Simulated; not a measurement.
# La2O2I2, PBE: a self-consistent calculation at fixed positions

Program: an electronic-structure code (development build), plane waves with its own PAW datasets. The cell is a known structure type with other elements put in, then strained and with its atoms displaced. It was generated, and needn't be a real material.

## Input

Lengths are in Å, energies in eV and positions fractional. Keys for the starting density, mixing and convergence are left out.

```yaml
crystal:
  lattice:
    - [4.381481, -0.105408, -0.087073]
    - [-0.105408, 4.397443, 0.058012]
    - [-0.154589, 0.102993, 7.740453]
  atoms:
    - { symbol: La, position: [0.97656, 0.534679, 0.170527] }
    - { symbol: La, position: [0.502872, 0.945043, 0.833795] }
    - { symbol: O, position: [0.998876, 0.023135, 0.019911] }
    - { symbol: O, position: [0.534042, 0.517365, 0.995974] }
    - { symbol: I, position: [0.93844, 0.499737, 0.680943] }
    - { symbol: I, position: [0.561808, 0.9407, 0.372639] }
kpoints:
  mp_grid: { grid: [4, 4, 3], shift: [0.0, 0.0, 0.5] }
magnetization:
  spin_polarized: false
scf:
  occupations: { method: fermi_dirac }
  lower_state_search: "off"
hamiltonian:
  pseudopotentials: { kind: paw }
  xc: pbe
basis:
  ecutwfc: 420
```

## Result

- Free energy: -28670.7269 eV per cell, -4778.4545 eV per atom (its zero depends on the PAW datasets)
- Energy extrapolated to zero smearing: -28670.7269 eV per cell
- Valence electrons: 68
- k-points at the start of the run: 26
- Spin: not polarised

Electrons near each atom are the smooth valence density's integral over a sphere (radii in Å: La 1.40, O 0.95, I 1.40). The spheres may overlap, only waves up to 11 Å⁻¹ are summed, and the values aren't ionic charges.

| Atom | Electrons |
|---|---|
| La 1 | 8.20 |
| La 2 | 8.21 |
| O 3 | 5.59 |
| O 4 | 5.65 |
| I 5 | 15.22 |
| I 6 | 15.20 |

Long-wave Fourier components of the smooth valence density, as the integral over the cell of the density times exp(-iG·r), in electrons:

| h k l | d, Å | Re | Im |
|---|---|---|---|
| 0 0 1 | 7.734 | 3.29 | 2.24 |
| 0 1 0 | 4.393 | -1.12 | 8.19 |
| 1 0 0 | 4.375 | 0.08 | 12.2 |
| 1 0 -1 | 3.873 | 3.31 | -11.3 |
| 0 0 2 | 3.867 | -3.89 | 2.01 |
| 0 1 1 | 3.861 | -0.27 | -12.3 |
| 0 1 -1 | 3.779 | -5.26 | 8.81 |
| 1 0 1 | 3.746 | 2.75 | 4.26 |
| 1 -1 0 | 3.176 | -16.4 | 3.55 |
| 1 1 0 | 3.029 | -18.7 | -6.83 |
| 1 -1 -1 | 2.987 | 8.37 | 0.66 |
| 1 0 -2 | 2.955 | -5.38 | 22.4 |
| 0 1 2 | 2.939 | 1.98 | 20.6 |
| 1 -1 1 | 2.891 | 20.0 | -6.49 |

This state isn't known to be the ground state.
